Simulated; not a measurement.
# O3LaV, HSE06: a self-consistent calculation at fixed positions

Program: an electronic-structure code (development build), plane waves with its own PAW datasets. The cell is strained, with displaced atoms. It was generated, and needn't be a real material.

## Input

Lengths are in Å, energies in eV and positions fractional. Keys for the starting density, mixing and convergence are left out.

```yaml
crystal:
  lattice:
    - [3.937278, 0.04488, -0.175727]
    - [0.04488, 3.936176, -0.040191]
    - [-0.175727, -0.040191, 4.019789]
  atoms:
    - { symbol: O, position: [0.549482, 0.425235, 0.947219], spin: 0.0 }
    - { symbol: O, position: [0.03196, 0.517615, 0.481772], spin: 0.0 }
    - { symbol: O, position: [0.471631, 0.966902, 0.511842], spin: 0.0 }
    - { symbol: La, position: [0.068865, 0.009842, 0.012345], spin: 0.0 }
    - { symbol: V, position: [0.478378, 0.545945, 0.516967], spin: 2.0 }
kpoints:
  mp_grid: { grid: [5, 5, 5], shift: [0, 0, 0] }
magnetization:
  spin_polarized: true
scf:
  occupations: { method: fermi_dirac }
hamiltonian:
  pseudopotentials: { kind: paw }
  xc: hse06
basis:
  ecutwfc: 420
```

## Result

- Free energy: -10873.1059 eV per cell, -2174.6212 eV per atom (its zero depends on the PAW datasets)
- Energy extrapolated to zero smearing: -10873.1057 eV per cell
- Valence electrons: 42
- k-points at the start of the run: 63
- Spin: collinear
- Total spin moment of the cell: about 2.0 μB

Electrons near each atom are the smooth valence density's integral over a sphere (radii in Å: O 0.95, La 1.40, V 1.40). The spheres may overlap, only waves up to 11 Å⁻¹ are summed, and the values aren't ionic charges. The spin moments are the program's own, from other spheres that don't overlap.

| Atom | Electrons | Spin moment, μB |
|---|---|---|
| O 1 | 5.77 | 0.02 |
| O 2 | 5.81 | 0.03 |
| O 3 | 5.90 | 0.01 |
| La 4 | 8.08 | 0.04 |
| V 5 | 14.19 | 1.19 |

Long-wave Fourier components of the smooth valence density, as its integral over the cell times exp(-iG·r), in electrons:

| h k l | d, Å | Re | Im |
|---|---|---|---|
| 0 0 1 | 4.007 | -9.33 | 2.08 |
| 0 1 0 | 3.935 | -8.35 | 1.70 |
| 1 0 0 | 3.925 | -9.35 | -4.13 |
| 1 0 -1 | 2.936 | 8.05 | 5.90 |
| 0 1 -1 | 2.834 | 7.15 | -4.27 |
| 1 1 0 | 2.809 | 7.06 | -2.54 |
| 0 1 1 | 2.782 | 7.72 | -7.24 |
| 1 -1 0 | 2.749 | 4.75 | -0.53 |
| 1 0 1 | 2.689 | 6.18 | -0.64 |
| 1 1 -1 | 2.388 | 5.95 | -1.23 |
| 1 -1 -1 | 2.320 | 5.32 | -8.04 |
| 1 1 1 | 2.222 | 5.35 | 2.65 |
| 1 -1 1 | 2.218 | 5.83 | -4.75 |
| 0 0 2 | 2.004 | 15.4 | 0.73 |

This state isn't known to be the ground state. A hybrid can settle in a wrong state on a partly filled d or f shell, so these values are doubtful.
